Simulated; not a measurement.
# Pd2ScSn, PBE: a self-consistent calculation at fixed positions

Program: an electronic-structure code (development build), plane waves with its own PAW datasets. The cell is a known structure type with other elements put in, at an estimated volume. It was generated, and needn't be a real material.

## Input

Lengths are in Å, energies in eV and positions fractional. Keys for the starting density, mixing and convergence are left out.

```yaml
crystal:
  lattice:
    - [0.0, 3.27897625, 3.27897625]
    - [3.27897625, 0.0, 3.27897625]
    - [3.27897625, 3.27897625, 0.0]
  atoms:
    - { symbol: Pd, position: [0.25, 0.25, 0.25], spin: 1, spin_axis: [1.0, 0.0, 0.0] }
    - { symbol: Pd, position: [0.75, 0.75, 0.75], spin: 1, spin_axis: [1.0, 0.0, 0.0] }
    - { symbol: Sc, position: [0.5, 0.5, 0.5] }
    - { symbol: Sn, position: [0.0, 0.0, 0.0] }
kpoints:
  mp_grid: { grid: [5, 5, 5], shift: [0.0, 0.0, 0.0] }
magnetization:
  noncollinear: true
  spin_orbit: false
  spin_spiral: { q: [0.209, -0.358, 0.372] }
scf:
  occupations: { method: fermi_dirac }
hamiltonian:
  pseudopotentials: { kind: paw }
  xc: pbe
basis:
  ecutwfc: 420
```

## Result

- Free energy: -22109.2088 eV per cell, -5527.3022 eV per atom (its zero depends on the PAW datasets)
- Energy extrapolated to zero smearing: -22109.1793 eV per cell
- Valence electrons: 61
- k-points at the start of the run: 63
- Spin: spinor wavefunctions, with every site's spin moment under 0.01 μB

Electrons near each atom are the smooth valence density's integral over a sphere (radii in Å: Pd 1.40, Sc 1.40, Sn 1.40). The spheres may overlap, only waves up to 11 Å⁻¹ are summed, and the values aren't ionic charges.

| Atom | Electrons |
|---|---|
| Pd 1 | 17.38 |
| Pd 2 | 17.38 |
| Sc 3 | 9.58 |
| Sn 4 | 12.36 |

Long-wave Fourier components of the smooth valence density, as its integral over the cell times exp(-iG·r), in electrons:

| h k l | d, Å | Re | Im |
|---|---|---|---|
| 0 0 1 | 3.786 | 2.21 | 0.00 |
| 0 1 0 | 3.786 | 2.21 | 0.00 |
| 1 0 0 | 3.786 | 2.20 | 0.00 |
| 1 1 1 | 3.786 | 2.21 | 0.00 |
| 0 1 1 | 3.279 | -9.40 | 0.00 |
| 1 0 1 | 3.279 | -9.40 | 0.00 |
| 1 1 0 | 3.279 | -9.40 | 0.00 |
| 0 1 -1 | 2.319 | 29.2 | 0.00 |
| 1 0 -1 | 2.319 | 29.2 | 0.00 |
| 1 1 2 | 2.319 | 29.2 | 0.00 |
| 1 2 1 | 2.319 | 29.2 | 0.00 |
| 1 -1 0 | 2.319 | 29.2 | 0.00 |
| 2 1 1 | 2.319 | 29.2 | 0.00 |
| 0 1 2 | 1.977 | 1.13 | 0.00 |

This state isn't known to be the ground state.
